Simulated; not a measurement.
# Cd4Lu, PBE: a self-consistent calculation at fixed positions

Program: an electronic-structure code (development build), plane waves with its own PAW datasets. The cell is a known structure type with other elements put in, then strained and with its atoms displaced. It was generated, and needn't be a real material.

## Input

Lengths are in Å, energies in eV and positions fractional. Keys for the starting density, mixing and convergence are left out.

```yaml
crystal:
  lattice:
    - [0.104664, 0.061117, 4.370718]
    - [3.536699, -3.537117, 2.220283]
    - [3.593637, 3.698719, -2.052402]
  atoms:
    - { symbol: Cd, position: [0.392771, 0.796387, 0.603886] }
    - { symbol: Cd, position: [0.16366, 0.425093, 0.780108] }
    - { symbol: Cd, position: [0.617164, 0.19253, 0.406204] }
    - { symbol: Cd, position: [0.776511, 0.600052, 0.20106] }
    - { symbol: Lu, position: [0.007348, 0.997999, 0.005805] }
kpoints:
  mp_grid: { grid: [5, 4, 4], shift: [0.5, 0.0, 0.5] }
magnetization:
  spin_polarized: false
scf:
  occupations: { method: fermi_dirac }
  lower_state_search: "off"
hamiltonian:
  pseudopotentials: { kind: paw }
  xc: pbe
basis:
  ecutwfc: 420
```

## Result

- Free energy: -47750.6474 eV per cell, -9550.1295 eV per atom (its zero depends on the PAW datasets)
- Energy extrapolated to zero smearing: -47750.6054 eV per cell
- Valence electrons: 105
- k-points at the start of the run: 40
- Spin: not polarised

Electrons near each atom are the smooth valence density's integral over a sphere (radii in Å: Cd 1.40, Lu 1.40). The spheres may overlap, only waves up to 11 Å⁻¹ are summed, and the values aren't ionic charges.

| Atom | Electrons |
|---|---|
| Cd 1 | 18.78 |
| Cd 2 | 18.77 |
| Cd 3 | 18.77 |
| Cd 4 | 18.79 |
| Lu 5 | 22.81 |

Long-wave Fourier components of the smooth valence density, as its integral over the cell times exp(-iG·r), in electrons:

| h k l | d, Å | Re | Im |
|---|---|---|---|
| 0 0 1 | 5.208 | 1.90 | 0.60 |
| 0 1 0 | 4.985 | 3.16 | 2.95 |
| 1 1 0 | 3.801 | 6.57 | -3.23 |
| 1 0 0 | 3.789 | 6.28 | 1.82 |
| 1 1 -1 | 3.704 | 5.80 | -0.24 |
| 1 0 -1 | 3.647 | 1.53 | -3.39 |
| 0 1 -1 | 3.645 | 6.26 | 4.50 |
| 0 1 1 | 3.560 | 3.30 | -0.69 |
| 1 0 1 | 2.693 | 64.6 | 3.18 |
| 1 1 1 | 2.680 | 2.50 | -4.56 |
| 0 0 2 | 2.604 | 2.30 | -4.15 |
| 1 2 0 | 2.589 | 63.4 | 1.30 |
| 1 1 -2 | 2.579 | 63.0 | 1.99 |
| 1 -1 0 | 2.577 | -0.52 | 1.68 |

This state isn't known to be the ground state.
